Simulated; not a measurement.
# CdP2, PBE: a self-consistent calculation at fixed positions

Program: an electronic-structure code (development build), plane waves with its own PAW datasets. The cell is a known structure type with other elements put in, then strained and with its atoms displaced. It was generated, and needn't be a real material.

## Input

Lengths are in Å, energies in eV and positions fractional. Keys for the starting density, mixing and convergence are left out.

```yaml
crystal:
  lattice:
    - [-0.00327, 2.890473, 2.887583]
    - [2.887612, -0.000302, 2.884616]
    - [2.885802, 2.885696, 0.001507]
  atoms:
    - { symbol: Cd, position: [0.025613, 0.981143, 0.995484] }
    - { symbol: P, position: [0.252867, 0.254273, 0.246468] }
    - { symbol: P, position: [0.73288, 0.760338, 0.770501] }
kpoints:
  mp_grid: { grid: [5, 5, 5], shift: [0.0, 0.0, 0.0] }
magnetization:
  spin_polarized: false
scf:
  occupations: { method: fermi_dirac }
  lower_state_search: "off"
hamiltonian:
  pseudopotentials: { kind: paw }
  xc: pbe
basis:
  ecutwfc: 420
```

## Result

- Free energy: -9762.4600 eV per cell, -3254.1533 eV per atom (its zero depends on the PAW datasets)
- Energy extrapolated to zero smearing: -9762.4347 eV per cell
- Valence electrons: 30
- k-points at the start of the run: 63
- Spin: not polarised

Electrons near each atom are the smooth valence density's integral over a sphere (radii in Å: Cd 1.40, P 1.39). The spheres may overlap, only waves up to 11 Å⁻¹ are summed, and the values aren't ionic charges.

| Atom | Electrons |
|---|---|
| Cd 1 | 19.38 |
| P 2 | 4.61 |
| P 3 | 4.63 |

Long-wave Fourier components of the smooth valence density, as its integral over the cell times exp(-iG·r), in electrons:

| h k l | d, Å | Re | Im |
|---|---|---|---|
| 1 0 0 | 3.338 | 13.9 | -2.31 |
| 0 1 0 | 3.334 | 14.3 | 1.69 |
| 1 1 1 | 3.333 | 14.2 | -0.20 |
| 0 0 1 | 3.331 | 14.6 | 0.39 |
| 0 1 1 | 2.888 | 9.72 | 2.25 |
| 1 0 1 | 2.888 | 9.72 | -1.71 |
| 1 1 0 | 2.885 | 9.82 | -0.55 |
| 1 -1 0 | 2.044 | 9.84 | -2.56 |
| 2 1 1 | 2.043 | 10.0 | -1.66 |
| 1 0 -1 | 2.042 | 10.0 | -1.72 |
| 1 2 1 | 2.041 | 10.1 | 0.92 |
| 1 1 2 | 2.041 | 10.2 | 0.06 |
| 0 1 -1 | 2.040 | 10.1 | 0.86 |
| 2 0 1 | 1.743 | 7.23 | -2.20 |

This state isn't known to be the ground state.
